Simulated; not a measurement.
# NaGaO2, r2SCAN: a self-consistent calculation at fixed positions

Program: an electronic-structure code (development build), plane waves with its own PAW datasets. The cell is a known structure type with other elements put in, at an estimated volume. It was generated, and needn't be a real material.

## Input

Lengths are in Å, energies in eV and positions fractional. Keys for the starting density, mixing and convergence are left out.

```yaml
crystal:
  lattice:
    - [1.465819, 2.538872, 0.0]
    - [-1.465819, 2.538872, 0.0]
    - [0.0, -1.692582, 5.410784]
  atoms:
    - { symbol: Na, position: [0.0, 0.0, 0.0] }
    - { symbol: Ga, position: [0.5, 0.5, 0.5] }
    - { symbol: O, position: [0.228, 0.228, 0.684] }
    - { symbol: O, position: [0.772, 0.772, 0.316] }
kpoints:
  mp_grid: { grid: [7, 7, 4], shift: [0.5, 0.5, 0.5] }
magnetization:
  spin_polarized: false
scf:
  occupations: { method: fermi_dirac }
  lower_state_search: "off"
hamiltonian:
  pseudopotentials: { kind: paw }
  xc: r2scan
basis:
  ecutwfc: 500
```

## Result

- Free energy: -6418.8770 eV per cell, -1604.7192 eV per atom (its zero depends on the PAW datasets)
- Energy extrapolated to zero smearing: -6418.8770 eV per cell
- Valence electrons: 34
- k-points at the start of the run: 56
- Spin: not polarised

Electrons near each atom are the smooth valence density's integral over a sphere (radii in Å: Na 1.40, Ga 1.40, O 0.95). The spheres may overlap, only waves up to 11 Å⁻¹ are summed, and the values aren't ionic charges.

| Atom | Electrons |
|---|---|
| Na 1 | 8.54 |
| Ga 2 | 13.15 |
| O 3 | 5.82 |
| O 4 | 5.82 |

Long-wave Fourier components of the smooth valence density, as the integral over the cell of the density times exp(-iG·r), in electrons:

| h k l | d, Å | Re | Im |
|---|---|---|---|
| 0 0 1 | 5.411 | -7.81 | 0.00 |
| 0 0 2 | 2.705 | 9.09 | 0.00 |
| 0 1 0 | 2.508 | -0.91 | 0.00 |
| 1 0 0 | 2.508 | -0.91 | 0.00 |
| 1 1 -1 | 2.508 | -0.91 | 0.00 |
| 0 1 -1 | 2.423 | 6.60 | 0.00 |
| 1 0 -1 | 2.423 | 6.60 | 0.00 |
| 1 1 0 | 2.423 | 6.60 | 0.00 |
| 0 1 1 | 2.152 | 18.8 | 0.00 |
| 1 0 1 | 2.152 | 18.8 | 0.00 |
| 1 1 -2 | 2.152 | 18.8 | 0.00 |
| 0 1 -2 | 2.000 | 2.20 | 0.00 |
| 1 0 -2 | 2.000 | 2.20 | 0.00 |
| 1 1 1 | 2.000 | 2.20 | 0.00 |

This state isn't known to be the ground state.
